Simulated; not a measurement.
# RuC, a composed functional: a self-consistent calculation at fixed positions

Program: an electronic-structure code (development build), plane waves with its own PAW datasets. The cell is a known structure type with other elements put in, at an estimated volume. It was generated, and needn't be a real material.

## Input

Lengths are in Å, energies in eV and positions fractional. Keys for the starting density, mixing and convergence are left out.

```yaml
crystal:
  lattice:
    - [0.0, 2.156924, 2.156924]
    - [2.156924, 0.0, 2.156924]
    - [2.156924, 2.156924, 0.0]
  atoms:
    - { symbol: Ru, position: [0.0, 0.0, 0.0] }
    - { symbol: C, position: [0.25, 0.25, 0.25] }
kpoints:
  mp_grid: { grid: [4, 4, 4], shift: [0, 0, 0] }
magnetization:
  spin_polarized: false
scf:
  occupations: { method: fermi_dirac }
hamiltonian:
  pseudopotentials: { kind: paw }
  xc: { preset: r2scan0, exx: 0.158 }
basis:
  ecutwfc: 500
```

## Result

The hybrid ran on the mesh above. Its free energy and density were then corrected to a 7×7×7 mesh, by adding the change that an r2SCAN run showed between the two meshes.

- Free energy: -6140.1430 eV per cell, -3070.0715 eV per atom (its zero depends on the PAW datasets)
- Valence electrons: 20
- k-points at the start of the run: 8
- Spin: not polarised

Electrons near each atom are the smooth valence density's integral over a sphere (radii in Å: Ru 1.40, C 1.06). The spheres may overlap, only waves up to 11 Å⁻¹ are summed, and the values aren't ionic charges.

| Atom | Electrons |
|---|---|
| Ru 1 | 16.44 |
| C 2 | 4.59 |

Long-wave Fourier components of the smooth valence density, as the integral over the cell of the density times exp(-iG·r), in electrons:

| h k l | d, Å | Re | Im |
|---|---|---|---|
| 0 0 1 | 2.491 | 7.93 | -1.92 |
| 0 1 0 | 2.491 | 7.93 | -1.92 |
| 1 0 0 | 2.491 | 7.93 | -1.92 |
| 1 1 1 | 2.491 | 7.93 | 1.92 |
| 0 1 1 | 2.157 | 5.14 | 0.00 |
| 1 0 1 | 2.157 | 5.14 | 0.00 |
| 1 1 0 | 2.157 | 5.14 | 0.00 |
| 1 2 1 | 1.525 | 3.73 | 0.00 |
| 2 1 1 | 1.525 | 3.73 | 0.00 |
| 0 1 -1 | 1.525 | 3.73 | 0.00 |
| 1 0 -1 | 1.525 | 3.73 | 0.00 |
| 1 1 2 | 1.525 | 3.73 | 0.00 |
| 1 -1 0 | 1.525 | 3.73 | 0.00 |
| 0 1 2 | 1.301 | 1.94 | 0.17 |

This state isn't known to be the ground state.
